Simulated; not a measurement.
# TmK3O8V, PBE: a self-consistent calculation at fixed positions

Program: an electronic-structure code (development build), plane waves with its own PAW datasets. The cell is a crystal's, with a point defect. It was generated, and needn't be a real material.

## Input

Lengths are in Å, energies in eV and positions fractional. Keys for the starting density, mixing and convergence are left out.

```yaml
crystal:
  lattice:
    - [2.957123, 5.337264, 0.014811]
    - [-2.893612, 5.300596, 0.152494]
    - [-0.178052, 0.124914, 7.809523]
  atoms:
    - { symbol: Tm, position: [0.0037, 0.978672, 0.506097] }
    - { symbol: K, position: [0.669294, 0.659622, 0.709339] }
    - { symbol: K, position: [0.344678, 0.316374, 0.286356] }
    - { symbol: O, position: [0.672343, 0.685102, 0.036086] }
    - { symbol: O, position: [0.345154, 0.306528, 0.966875] }
    - { symbol: O, position: [0.175918, 0.657875, 0.676536] }
    - { symbol: O, position: [0.183634, 0.165335, 0.68116] }
    - { symbol: O, position: [0.664515, 0.173739, 0.665102] }
    - { symbol: O, position: [0.838506, 0.338778, 0.314516] }
    - { symbol: O, position: [0.357274, 0.820088, 0.326883] }
    - { symbol: O, position: [0.855005, 0.805817, 0.329833] }
    - { symbol: V, position: [0.359645, 0.312997, 0.730396] }
    - { symbol: K, position: [0.028956, 0.957601, 0.990426] }
kpoints:
  mp_grid: { grid: [4, 4, 3], shift: [0.0, 0.5, 0.5] }
magnetization:
  spin_polarized: false
scf:
  occupations: { method: fermi_dirac }
  lower_state_search: "off"
hamiltonian:
  pseudopotentials: { kind: paw }
  xc: pbe
basis:
  ecutwfc: 420
```

## Result

- Free energy: -24973.2728 eV per cell, -1921.0210 eV per atom (its zero depends on the PAW datasets)
- Energy extrapolated to zero smearing: -24972.8999 eV per cell
- Valence electrons: 111
- k-points at the start of the run: 24
- Spin: not polarised

Electrons near each atom are the smooth valence density's integral over a sphere (radii in Å: Tm 1.40, K 1.40, O 0.95, V 1.40). The spheres may overlap, only waves up to 11 Å⁻¹ are summed, and the values aren't ionic charges.

| Atom | Electrons |
|---|---|
| Tm 1 | 21.06 |
| K 2 | 7.85 |
| K 3 | 7.84 |
| O 4 | 5.18 |
| O 5 | 5.50 |
| O 6 | 5.72 |
| O 7 | 5.63 |
| O 8 | 5.77 |
| O 9 | 5.27 |
| O 10 | 5.28 |
| O 11 | 5.33 |
| V 12 | 14.17 |
| K 13 | 7.78 |

Long-wave Fourier components of the smooth valence density, as its integral over the cell times exp(-iG·r), in electrons:

| h k l | d, Å | Re | Im |
|---|---|---|---|
| 0 0 1 | 7.800 | -22.9 | 12.6 |
| 1 1 0 | 5.317 | 12.1 | 12.1 |
| 1 0 0 | 5.152 | 11.3 | -9.95 |
| 0 1 0 | 5.094 | 14.9 | -5.57 |
| 1 1 1 | 4.460 | -26.5 | -5.57 |
| 0 1 1 | 4.379 | -7.20 | -2.96 |
| 1 0 -1 | 4.350 | -24.6 | 5.62 |
| 1 1 -1 | 4.329 | -9.50 | 0.08 |
| 1 0 1 | 4.249 | -8.85 | -5.27 |
| 0 1 -1 | 4.160 | -24.2 | 2.06 |
| 0 0 2 | 3.900 | -5.08 | -3.73 |
| 1 1 2 | 3.194 | 24.2 | -4.00 |
| 0 1 2 | 3.184 | 22.5 | 12.0 |
| 1 0 -2 | 3.148 | 24.0 | 4.50 |

This state isn't known to be the ground state.
